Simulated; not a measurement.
# Sn2Na6Zn, a composed functional: a self-consistent calculation at fixed positions

Program: an electronic-structure code (development build), plane waves with its own PAW datasets. The cell is a crystal's, with a point defect. It was generated, and needn't be a real material.

## Input

Lengths are in Å, energies in eV and positions fractional. Keys for the starting density, mixing and convergence are left out.

```yaml
crystal:
  lattice:
    - [-0.164335, 5.624822, 0.002611]
    - [5.256803, -2.963691, -0.09645]
    - [1.517323, -0.043666, -9.554829]
  atoms:
    - { symbol: Sn, position: [0.156253, 0.314945, 0.750745] }
    - { symbol: Na, position: [0.893115, 0.729237, 0.263648] }
    - { symbol: Zn, position: [0.929954, 0.940389, 0.002259] }
    - { symbol: Na, position: [0.496433, 0.950081, 0.737681] }
    - { symbol: Na, position: [0.504515, 0.080841, 0.270551] }
    - { symbol: Na, position: [0.303748, 0.58982, 0.091831] }
    - { symbol: Na, position: [0.697875, 0.490784, 0.92437] }
    - { symbol: Sn, position: [0.148909, 0.358788, 0.400022] }
    - { symbol: Na, position: [0.788407, 0.658761, 0.601103] }
kpoints:
  mp_grid: { grid: [4, 4, 2], shift: [0.0, 0.5, 0.0] }
magnetization:
  spin_polarized: false
scf:
  occupations: { method: methfessel_paxton, width: 0.037 }
  lower_state_search: "off"
hamiltonian:
  pseudopotentials: { kind: paw }
  xc:
    exchange: { pbe: { weight: 1.0, kappa: 0.782, mu: 0.2587 } }
    correlation: pbe
basis:
  ecutwfc: 420
```

## Result

- Free energy: -24392.6090 eV per cell, -2710.2899 eV per atom (its zero depends on the PAW datasets)
- Energy extrapolated to zero smearing: -24392.6089 eV per cell
- Valence electrons: 94
- k-points at the start of the run: 16
- Spin: not polarised

Electrons near each atom are the smooth valence density's integral over a sphere (radii in Å: Sn 1.40, Na 1.40, Zn 1.40). The spheres may overlap, only waves up to 11 Å⁻¹ are summed, and the values aren't ionic charges.

| Atom | Electrons |
|---|---|
| Sn 1 | 12.15 |
| Na 2 | 8.34 |
| Zn 3 | 11.05 |
| Na 4 | 8.22 |
| Na 5 | 8.23 |
| Na 6 | 8.29 |
| Na 7 | 8.33 |
| Sn 8 | 12.10 |
| Na 9 | 8.20 |

Long-wave Fourier components of the smooth valence density, as its integral over the cell times exp(-iG·r), in electrons:

| h k l | d, Å | Re | Im |
|---|---|---|---|
| 0 0 1 | 9.525 | 6.32 | 1.07 |
| 0 1 0 | 5.089 | -7.40 | 1.28 |
| 1 -1 0 | 5.043 | 14.7 | 7.55 |
| 0 1 1 | 4.855 | 10.3 | 7.00 |
| 1 0 0 | 4.803 | 9.45 | -1.39 |
| 0 0 2 | 4.763 | -10.2 | 4.36 |
| 1 -1 -1 | 4.624 | 9.68 | -7.45 |
| 1 0 1 | 4.439 | -3.21 | 2.70 |
| 1 -1 1 | 4.306 | 0.86 | 1.83 |
| 0 1 -1 | 4.194 | -0.56 | 8.90 |
| 1 0 -1 | 4.152 | 1.97 | 7.57 |
| 0 1 2 | 3.827 | 8.17 | 5.09 |
| 1 -1 -2 | 3.621 | 15.5 | -0.45 |
| 1 0 2 | 3.532 | 12.9 | 12.1 |

This state isn't known to be the ground state.
